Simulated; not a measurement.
# Cs2NaVCl6, r2SCAN: a self-consistent calculation at fixed positions

Program: an electronic-structure code (development build), plane waves with its own PAW datasets. The cell is a slab in vacuum. It was generated, and needn't be a real material.

## Input

Lengths are in Å, energies in eV and positions fractional. Keys for the starting density, mixing and convergence are left out.

```yaml
crystal:
  lattice:
    - [7.217898, 0.0, 0.0]
    - [3.506808, 6.260628, 0.0]
    - [0.0, 0.0, 15.139592]
  atoms:
    - { symbol: Cs, position: [0.3679, 0.3695, 0.141625] }
    - { symbol: Cs, position: [0.039169, 0.019562, 0.347196] }
    - { symbol: Na, position: [0.720339, 0.684129, 0.249091] }
    - { symbol: V, position: [0.050372, 0.010234, 0.058124], spin: 2.0 }
    - { symbol: Cl, position: [0.892778, 0.883136, 0.131864] }
    - { symbol: Cl, position: [0.469526, 0.085619, 0.353878] }
    - { symbol: Cl, position: [0.548808, 0.503196, 0.343229] }
    - { symbol: Cl, position: [0.884633, 0.342966, 0.135498] }
    - { symbol: Cl, position: [0.080134, 0.504609, 0.352033] }
    - { symbol: Cl, position: [0.363302, 0.892024, 0.137504] }
kpoints:
  mp_grid: { grid: [3, 3, 1], shift: [0.5, 0.5, 0.0] }
magnetization:
  spin_polarized: true
scf:
  occupations: { method: fermi_dirac }
hamiltonian:
  pseudopotentials: { kind: paw }
  xc: r2scan
basis:
  ecutwfc: 500
```

## Result

- Free energy: -22293.0963 eV per cell, -2229.3096 eV per atom (its zero depends on the PAW datasets)
- Energy extrapolated to zero smearing: -22293.0492 eV per cell
- Valence electrons: 82
- k-points at the start of the run: 5
- Spin: collinear
- Total spin moment of the cell: about 2.0 μB

Electrons near each atom are the smooth valence density's integral over a sphere (radii in Å: Cs 1.40, Na 1.40, V 1.40, Cl 1.28). The spheres may overlap, only waves up to 11 Å⁻¹ are summed, and the values aren't ionic charges. The spin moments are the program's own, from other spheres that don't overlap.

| Atom | Electrons | Spin moment, μB |
|---|---|---|
| Cs 1 | 6.68 | 0.00 |
| Cs 2 | 6.68 | 0.00 |
| Na 3 | 8.27 | 0.00 |
| V 4 | 12.17 | 2.12 |
| Cl 5 | 6.36 | 0.01 |
| Cl 6 | 6.07 | -0.37 |
| Cl 7 | 6.15 | -0.17 |
| Cl 8 | 6.25 | 0.00 |
| Cl 9 | 6.09 | -0.31 |
| Cl 10 | 6.26 | 0.00 |

Long-wave Fourier components of the smooth valence density, as the integral over the cell of the density times exp(-iG·r), in electrons:

| h k l | d, Å | Re | Im |
|---|---|---|---|
| 0 0 1 | 15.140 | 13.5 | -59.1 |
| 0 0 2 | 7.570 | -12.0 | -9.00 |
| 1 0 0 | 6.297 | 9.94 | -1.09 |
| 0 1 0 | 6.261 | 8.80 | 0.98 |
| 1 1 0 | 6.209 | 5.89 | -7.58 |
| 1 0 1 | 5.814 | 12.9 | -4.25 |
| 1 0 -1 | 5.814 | 8.57 | 0.99 |
| 0 1 1 | 5.785 | 14.1 | -0.71 |
| 0 1 -1 | 5.785 | 8.98 | 1.53 |
| 1 1 1 | 5.745 | 5.00 | -3.41 |
| 1 1 -1 | 5.745 | 15.4 | -5.34 |
| 0 0 3 | 5.046 | 7.29 | -20.6 |
| 1 0 2 | 4.841 | 9.35 | -16.3 |
| 1 0 -2 | 4.841 | 9.48 | -0.17 |

This state isn't known to be the ground state.
